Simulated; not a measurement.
# Pd2NdIO4, a composed functional: a self-consistent calculation at fixed positions

Program: an electronic-structure code (development build), plane waves with its own PAW datasets. The cell is a known structure type with other elements put in, at an estimated volume. It was generated, and needn't be a real material.

## Input

Lengths are in Å, energies in eV and positions fractional. Keys for the starting density, mixing and convergence are left out.

```yaml
crystal:
  lattice:
    - [3.649617, 0.0, 0.0]
    - [0.0, 3.649617, 0.0]
    - [0.0, 0.0, 8.858588]
  atoms:
    - { symbol: Pd, position: [0.5, 0.5, 0.7374] }
    - { symbol: Pd, position: [0.5, 0.5, 0.2626] }
    - { symbol: Nd, position: [0.0, 0.0, 0.0] }
    - { symbol: I, position: [0.0, 0.0, 0.5] }
    - { symbol: O, position: [0.5, 0.0, 0.852] }
    - { symbol: O, position: [0.0, 0.5, 0.852] }
    - { symbol: O, position: [0.5, 0.0, 0.148] }
    - { symbol: O, position: [0.0, 0.5, 0.148] }
kpoints:
  mp_grid: { grid: [5, 5, 2], shift: [0.0, 0.0, 0.0] }
magnetization:
  spin_polarized: false
scf:
  occupations: { method: fermi_dirac, width: 0.0143 }
  lower_state_search: "off"
hamiltonian:
  pseudopotentials: { kind: paw }
  xc: { exchange: { rpw86: 0.83, rpbe: 0.17 }, correlation: vwn5 }
basis:
  ecutwfc: 420
```

## Result

- Free energy: -31516.1569 eV per cell, -3939.5196 eV per atom (its zero depends on the PAW datasets)
- Energy extrapolated to zero smearing: -31516.1493 eV per cell
- Valence electrons: 91
- k-points at the start of the run: 12
- Spin: not polarised

Electrons near each atom are the smooth valence density's integral over a sphere (radii in Å: Pd 1.40, Nd 1.40, I 1.40, O 0.95). The spheres may overlap, only waves up to 11 Å⁻¹ are summed, and the values aren't ionic charges.

| Atom | Electrons |
|---|---|
| Pd 1 | 17.28 |
| Pd 2 | 17.28 |
| Nd 3 | 11.94 |
| I 4 | 15.09 |
| O 5 | 5.72 |
| O 6 | 5.72 |
| O 7 | 5.72 |
| O 8 | 5.72 |

Long-wave Fourier components of the smooth valence density, as its integral over the cell times exp(-iG·r), in electrons:

| h k l | d, Å | Re | Im |
|---|---|---|---|
| 0 0 1 | 8.859 | 7.93 | 0.00 |
| 0 0 2 | 4.429 | -12.0 | 0.00 |
| 0 1 0 | 3.650 | -6.42 | 0.00 |
| 1 0 0 | 3.650 | -6.42 | 0.00 |
| 0 1 1 | 3.374 | -1.58 | 0.00 |
| 0 1 -1 | 3.374 | -1.58 | 0.00 |
| 1 0 1 | 3.374 | -1.58 | 0.00 |
| 1 0 -1 | 3.374 | -1.58 | 0.00 |
| 0 0 3 | 2.953 | -14.8 | 0.00 |
| 0 1 2 | 2.817 | 37.4 | 0.00 |
| 0 1 -2 | 2.817 | 37.4 | 0.00 |
| 1 0 2 | 2.817 | 37.4 | 0.00 |
| 1 0 -2 | 2.817 | 37.4 | 0.00 |
| 1 1 0 | 2.581 | 18.4 | 0.00 |

This state isn't known to be the ground state.
